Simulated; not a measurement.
# Hg3Sr3O6, r2SCAN: a self-consistent calculation at fixed positions

Program: an electronic-structure code (development build), plane waves with its own PAW datasets. The cell is strained, with displaced atoms. It was generated, and needn't be a real material.

## Input

Lengths are in Å, energies in eV and positions fractional. Keys for the starting density, mixing and convergence are left out.

```yaml
crystal:
  lattice:
    - [3.833828, 0.003137, -0.023357]
    - [-1.914197, 3.366161, 0.010812]
    - [-0.115716, -0.004958, 19.195882]
  atoms:
    - { symbol: Hg, position: [0.396769, 0.993823, 0.681311] }
    - { symbol: Hg, position: [0.007738, 0.448794, 0.319313] }
    - { symbol: Hg, position: [0.522353, 0.611827, 0.002744] }
    - { symbol: Sr, position: [0.362434, 0.007911, 0.161491] }
    - { symbol: Sr, position: [0.070411, 0.388804, 0.843058] }
    - { symbol: Sr, position: [0.65446, 0.667357, 0.506652] }
    - { symbol: O, position: [0.679435, 0.621626, 0.095295] }
    - { symbol: O, position: [0.39718, 0.036889, 0.773752] }
    - { symbol: O, position: [0.032744, 0.399823, 0.437007] }
    - { symbol: O, position: [0.634588, 0.687295, 0.894936] }
    - { symbol: O, position: [0.978925, 0.411572, 0.231508] }
    - { symbol: O, position: [0.385131, 0.966016, 0.579821] }
kpoints:
  mp_grid: { grid: [5, 5, 1], shift: [0.5, 0.0, 0.0] }
magnetization:
  spin_polarized: false
scf:
  occupations: { method: cold, width: 0.2692 }
  lower_state_search: "off"
hamiltonian:
  pseudopotentials: { kind: paw }
  xc: r2scan
basis:
  ecutwfc: 500
```

## Result

- Free energy: -55562.5112 eV per cell, -4630.2093 eV per atom (its zero depends on the PAW datasets)
- Energy extrapolated to zero smearing: -55562.5112 eV per cell
- Valence electrons: 126
- k-points at the start of the run: 13
- Spin: not polarised

Electrons near each atom are the smooth valence density's integral over a sphere (radii in Å: Hg 1.40, Sr 1.40, O 0.95). The spheres may overlap, only waves up to 11 Å⁻¹ are summed, and the values aren't ionic charges.

| Atom | Electrons |
|---|---|
| Hg 1 | 19.21 |
| Hg 2 | 19.23 |
| Hg 3 | 18.88 |
| Sr 4 | 8.08 |
| Sr 5 | 8.21 |
| Sr 6 | 8.05 |
| O 7 | 5.74 |
| O 8 | 5.81 |
| O 9 | 5.54 |
| O 10 | 5.65 |
| O 11 | 5.95 |
| O 12 | 5.68 |

Long-wave Fourier components of the smooth valence density, as the integral over the cell of the density times exp(-iG·r), in electrons:

| h k l | d, Å | Re | Im |
|---|---|---|---|
| 0 0 1 | 19.195 | 4.32 | 0.86 |
| 0 0 2 | 9.597 | -4.51 | -1.20 |
| 0 0 3 | 6.398 | 17.2 | 0.80 |
| 0 0 4 | 4.799 | 6.76 | -2.91 |
| 0 0 5 | 3.839 | -9.54 | -3.84 |
| 0 1 0 | 3.368 | -15.0 | 8.29 |
| 1 0 0 | 3.334 | -15.5 | -7.28 |
| 1 -1 0 | 3.329 | -18.3 | 4.72 |
| 0 1 -1 | 3.317 | -6.43 | -18.2 |
| 0 1 1 | 3.317 | -17.7 | 40.7 |
| 1 0 -1 | 3.291 | -26.0 | 35.5 |
| 1 -1 -1 | 3.286 | 15.9 | 3.58 |
| 1 0 1 | 3.279 | -6.07 | -20.0 |
| 1 -1 1 | 3.275 | 36.2 | 9.57 |

This state isn't known to be the ground state.
